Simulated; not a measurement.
# Ni2Sb2, r2SCAN: a self-consistent calculation at fixed positions

Program: an electronic-structure code (development build), plane waves with its own PAW datasets. The cell is a known structure type with other elements put in, at an estimated volume. It was generated, and needn't be a real material.

## Input

Lengths are in Å, energies in eV and positions fractional. Keys for the starting density, mixing and convergence are left out.

```yaml
crystal:
  lattice:
    - [4.10519, 0.0, 0.0]
    - [-2.052595, 3.555204, 0.0]
    - [0.0, 0.0, 5.71759]
  atoms:
    - { symbol: Ni, position: [0.0, 0.0, 0.0] }
    - { symbol: Ni, position: [0.0, 0.0, 0.5] }
    - { symbol: Sb, position: [0.3333, 0.6667, 0.25] }
    - { symbol: Sb, position: [0.6666, 0.3333, 0.75] }
kpoints:
  mp_grid: { grid: [5, 5, 3], shift: [0.0, 0.0, 0.5] }
magnetization:
  spin_polarized: false
scf:
  occupations: { method: fermi_dirac, width: 0.1267 }
  lower_state_search: "off"
hamiltonian:
  pseudopotentials: { kind: paw }
  xc: r2scan
basis:
  ecutwfc: 500
```

## Result

- Free energy: -24689.0416 eV per cell, -6172.2604 eV per atom (its zero depends on the PAW datasets)
- Energy extrapolated to zero smearing: -24688.9842 eV per cell
- Valence electrons: 66
- k-points at the start of the run: 18
- Spin: not polarised

Electrons near each atom are the smooth valence density's integral over a sphere (radii in Å: Ni 1.38, Sb 1.40). The spheres may overlap, only waves up to 11 Å⁻¹ are summed, and the values aren't ionic charges.

| Atom | Electrons |
|---|---|
| Ni 1 | 17.45 |
| Ni 2 | 17.45 |
| Sb 3 | 13.00 |
| Sb 4 | 13.00 |

Long-wave Fourier components of the smooth valence density, as its integral over the cell times exp(-iG·r), in electrons:

| h k l | d, Å | Re | Im |
|---|---|---|---|
| 0 1 0 | 3.555 | 19.3 | 0.00 |
| 1 0 0 | 3.555 | 19.3 | 0.00 |
| 1 -1 0 | 3.555 | 19.3 | 0.00 |
| 0 1 1 | 3.019 | 15.4 | 0.00 |
| 0 1 -1 | 3.019 | -15.4 | 0.00 |
| 1 0 1 | 3.019 | -15.4 | 0.00 |
| 1 0 -1 | 3.019 | 15.4 | 0.00 |
| 1 -1 1 | 3.019 | 15.4 | 0.00 |
| 1 -1 -1 | 3.019 | -15.4 | 0.00 |
| 0 0 2 | 2.859 | 9.65 | 0.00 |
| 0 1 2 | 2.228 | 29.4 | 0.00 |
| 0 1 -2 | 2.228 | 29.4 | 0.00 |
| 1 0 2 | 2.228 | 29.4 | 0.00 |
| 1 0 -2 | 2.228 | 29.4 | 0.00 |

This state isn't known to be the ground state.
